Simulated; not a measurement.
# SbYbPd, PBE: a self-consistent calculation at fixed positions

Program: an electronic-structure code (development build), plane waves with its own PAW datasets. The cell matches entry 7222617 of the Crystallography Open Database, at 0.965 times its volume per atom.

## Input

Lengths are in Å, energies in eV and positions fractional. Keys for the starting density, mixing and convergence are left out.

```yaml
crystal:
  lattice:
    - [0.0, 3.18934625, 3.18934625]
    - [3.18934625, 0.0, 3.18934625]
    - [3.18934625, 3.18934625, 0.0]
  atoms:
    - { symbol: Sb, position: [0.5, 0.5, 0.5] }
    - { symbol: Yb, position: [0.0, 0.0, 0.0] }
    - { symbol: Pd, position: [0.25, 0.25, 0.25] }
kpoints:
  mp_grid: { grid: [5, 5, 5], shift: [0.0, 0.0, 0.0] }
magnetization:
  spin_polarized: true
scf:
  occupations: { method: fermi_dirac, width: 0.0513 }
hamiltonian:
  pseudopotentials: { kind: paw }
  xc: pbe
basis:
  ecutwfc: 420
```

## Result

- Free energy: -27254.8048 eV per cell, -9084.9349 eV per atom (its zero depends on the PAW datasets)
- Energy extrapolated to zero smearing: -27254.7761 eV per cell
- Valence electrons: 57
- k-points at the start of the run: 10
- Spin: collinear
- Total spin moment of the cell: about -0.3 μB

Electrons near each atom are the smooth valence density's integral over a sphere (radii in Å: Sb 1.40, Yb 1.40, Pd 1.40). The spheres may overlap, only waves up to 11 Å⁻¹ are summed, and the values aren't ionic charges. The spin moments are the program's own, from other spheres that don't overlap.

| Atom | Electrons | Spin moment, μB |
|---|---|---|
| Sb 1 | 13.29 | 0.00 |
| Yb 2 | 22.21 | -0.27 |
| Pd 3 | 17.59 | -0.01 |

Long-wave Fourier components of the smooth valence density, as its integral over the cell times exp(-iG·r), in electrons:

| h k l | d, Å | Re | Im |
|---|---|---|---|
| 1 1 1 | 3.683 | 7.93 | 13.4 |
| 0 0 1 | 3.683 | 7.93 | -13.4 |
| 0 1 0 | 3.683 | 7.93 | -13.4 |
| 1 0 0 | 3.683 | 7.93 | -13.4 |
| 0 1 1 | 3.189 | 14.1 | 0.00 |
| 1 0 1 | 3.189 | 14.1 | 0.00 |
| 1 1 0 | 3.189 | 14.1 | 0.00 |
| 1 1 2 | 2.255 | 28.8 | 0.00 |
| 1 2 1 | 2.255 | 28.8 | 0.00 |
| 1 -1 0 | 2.255 | 28.8 | 0.00 |
| 2 1 1 | 2.255 | 28.8 | 0.00 |
| 0 1 -1 | 2.255 | 28.8 | 0.00 |
| 1 0 -1 | 2.255 | 28.8 | 0.00 |
| 0 1 2 | 1.923 | 5.83 | 6.87 |

This state isn't known to be the ground state.
